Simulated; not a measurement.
# O7Be4Te, r2SCAN: a self-consistent calculation at fixed positions

Program: an electronic-structure code (development build), plane waves with its own PAW datasets. The cell matches entry 2106455 of the Crystallography Open Database, at 1.025 times its volume per atom.

## Input

Lengths are in Å, energies in eV and positions fractional. Keys for the starting density, mixing and convergence are left out.

```yaml
crystal:
  lattice:
    - [0.0, 3.820263, 3.820263]
    - [3.820263, 0.0, 3.820263]
    - [3.820263, 3.820263, 0.0]
  atoms:
    - { symbol: O, position: [0.75, 0.75, 0.75] }
    - { symbol: O, position: [0.7468, 0.2532, 0.2532] }
    - { symbol: O, position: [0.7468, 0.2532, 0.7468] }
    - { symbol: O, position: [0.2532, 0.7468, 0.7468] }
    - { symbol: O, position: [0.2532, 0.7468, 0.2532] }
    - { symbol: O, position: [0.7468, 0.7468, 0.2532] }
    - { symbol: O, position: [0.2532, 0.2532, 0.7468] }
    - { symbol: Be, position: [0.627, 0.627, 0.627] }
    - { symbol: Be, position: [0.119, 0.627, 0.627] }
    - { symbol: Be, position: [0.627, 0.627, 0.119] }
    - { symbol: Be, position: [0.627, 0.119, 0.627] }
    - { symbol: Te, position: [0.0, 0.0, 0.0] }
kpoints:
  mp_grid: { grid: [4, 4, 4], shift: [0.0, 0.0, 0.0] }
magnetization:
  spin_polarized: false
scf:
  occupations: { method: fermi_dirac, width: 0.018 }
  lower_state_search: "off"
hamiltonian:
  pseudopotentials: { kind: paw }
  xc: r2scan
basis:
  ecutwfc: 500
```

## Result

- Free energy: -11358.3127 eV per cell, -946.5261 eV per atom (its zero depends on the PAW datasets)
- Energy extrapolated to zero smearing: -11358.3127 eV per cell
- Valence electrons: 66
- k-points at the start of the run: 8
- Spin: not polarised

Electrons near each atom are the smooth valence density's integral over a sphere (radii in Å: O 0.95, Be 1.31, Te 1.40). The spheres may overlap, only waves up to 11 Å⁻¹ are summed, and the values aren't ionic charges.

| Atom | Electrons |
|---|---|
| O 1 | 5.99 |
| O 2 | 5.90 |
| O 3 | 5.90 |
| O 4 | 5.90 |
| O 5 | 5.90 |
| O 6 | 5.90 |
| O 7 | 5.90 |
| Be 8 | 4.37 |
| Be 9 | 4.37 |
| Be 10 | 4.37 |
| Be 11 | 4.37 |
| Te 12 | 15.15 |

Long-wave Fourier components of the smooth valence density, as the integral over the cell of the density times exp(-iG·r), in electrons:

| h k l | d, Å | Re | Im |
|---|---|---|---|
| 0 0 1 | 4.411 | 9.70 | 6.72 |
| 0 1 0 | 4.411 | 9.70 | 6.72 |
| 1 0 0 | 4.411 | 9.70 | 6.72 |
| 1 1 1 | 4.411 | 9.70 | -6.72 |
| 0 1 1 | 3.820 | 15.6 | 0.00 |
| 1 0 1 | 3.820 | 15.6 | 0.00 |
| 1 1 0 | 3.820 | 15.6 | 0.00 |
| 0 1 -1 | 2.701 | 4.04 | 0.00 |
| 1 0 -1 | 2.701 | 4.04 | 0.00 |
| 1 1 2 | 2.701 | 4.04 | 0.00 |
| 1 2 1 | 2.701 | 4.04 | 0.00 |
| 1 -1 0 | 2.701 | 4.04 | 0.00 |
| 2 1 1 | 2.701 | 4.04 | 0.00 |
| 0 1 2 | 2.304 | 7.67 | -3.48 |

This state isn't known to be the ground state.
